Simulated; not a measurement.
# Ce2Si4Cr4C2, PBE: a self-consistent calculation at fixed positions

Program: an electronic-structure code (development build), plane waves with its own PAW datasets. The cell is strained, with displaced atoms. It was generated, and needn't be a real material.

## Input

Lengths are in Å, energies in eV and positions fractional. Keys for the starting density, mixing and convergence are left out.

```yaml
crystal:
  lattice:
    - [4.070463, 0.092083, -5.399303]
    - [0.06936, 4.066014, -0.017252]
    - [4.073208, 0.046637, 5.401387]
  atoms:
    - { symbol: Ce, position: [0.997086, 0.986863, 0.000472] }
    - { symbol: Ce, position: [0.510839, 0.003527, 0.509217] }
    - { symbol: Si, position: [0.140182, 0.491134, 0.368556] }
    - { symbol: Si, position: [0.63863, 0.494471, 0.858907] }
    - { symbol: Si, position: [0.357272, 0.483223, 0.136471] }
    - { symbol: Si, position: [0.868579, 0.507064, 0.628645] }
    - { symbol: Cr, position: [0.268073, 0.498933, 0.75468] }
    - { symbol: Cr, position: [0.750007, 0.511338, 0.244409] }
    - { symbol: Cr, position: [0.004335, 0.002656, 0.501334] }
    - { symbol: Cr, position: [0.500859, 0.979166, 0.996611] }
    - { symbol: C, position: [0.248201, 0.978255, 0.743578] }
    - { symbol: C, position: [0.754794, 0.993683, 0.251517] }
kpoints:
  mp_grid: { grid: [3, 5, 3], shift: [0.5, 0.0, 0.0] }
magnetization:
  spin_polarized: false
scf:
  occupations: { method: fermi_dirac }
  lower_state_search: "off"
hamiltonian:
  pseudopotentials: { kind: paw }
  xc: pbe
basis:
  ecutwfc: 420
```

## Result

- Free energy: -29712.7043 eV per cell, -2476.0587 eV per atom (its zero depends on the PAW datasets)
- Energy extrapolated to zero smearing: -29712.4687 eV per cell
- Valence electrons: 104
- k-points at the start of the run: 23
- Spin: not polarised

Electrons near each atom are the smooth valence density's integral over a sphere (radii in Å: Ce 1.40, Si 1.40, Cr 1.40, C 1.06). The spheres may overlap, only waves up to 11 Å⁻¹ are summed, and the values aren't ionic charges.

| Atom | Electrons |
|---|---|
| Ce 1 | 9.36 |
| Ce 2 | 9.38 |
| Si 3 | 3.58 |
| Si 4 | 3.63 |
| Si 5 | 3.55 |
| Si 6 | 3.56 |
| Cr 7 | 13.92 |
| Cr 8 | 13.87 |
| Cr 9 | 13.95 |
| Cr 10 | 13.81 |
| C 11 | 3.85 |
| C 12 | 3.83 |

Long-wave Fourier components of the smooth valence density, as its integral over the cell times exp(-iG·r), in electrons:

| h k l | d, Å | Re | Im |
|---|---|---|---|
| 0 0 1 | 6.503 | 0.41 | 0.93 |
| 1 0 0 | 6.498 | -1.15 | 0.47 |
| 1 0 -1 | 5.400 | -36.6 | 2.27 |
| 1 0 1 | 4.070 | 11.5 | -1.76 |
| 0 1 0 | 4.064 | 11.6 | 2.64 |
| 1 1 0 | 3.497 | 0.54 | -0.44 |
| 0 1 1 | 3.481 | -0.47 | 2.57 |
| 0 1 -1 | 3.413 | -1.11 | 1.45 |
| 1 -1 0 | 3.397 | 2.06 | 1.10 |
| 1 0 -2 | 3.293 | 0.22 | 0.34 |
| 2 0 -1 | 3.292 | 1.38 | 0.40 |
| 1 1 -1 | 3.261 | 4.60 | -2.53 |
| 0 0 2 | 3.251 | 4.70 | -0.67 |
| 2 0 0 | 3.249 | 4.63 | 1.19 |

This state isn't known to be the ground state.
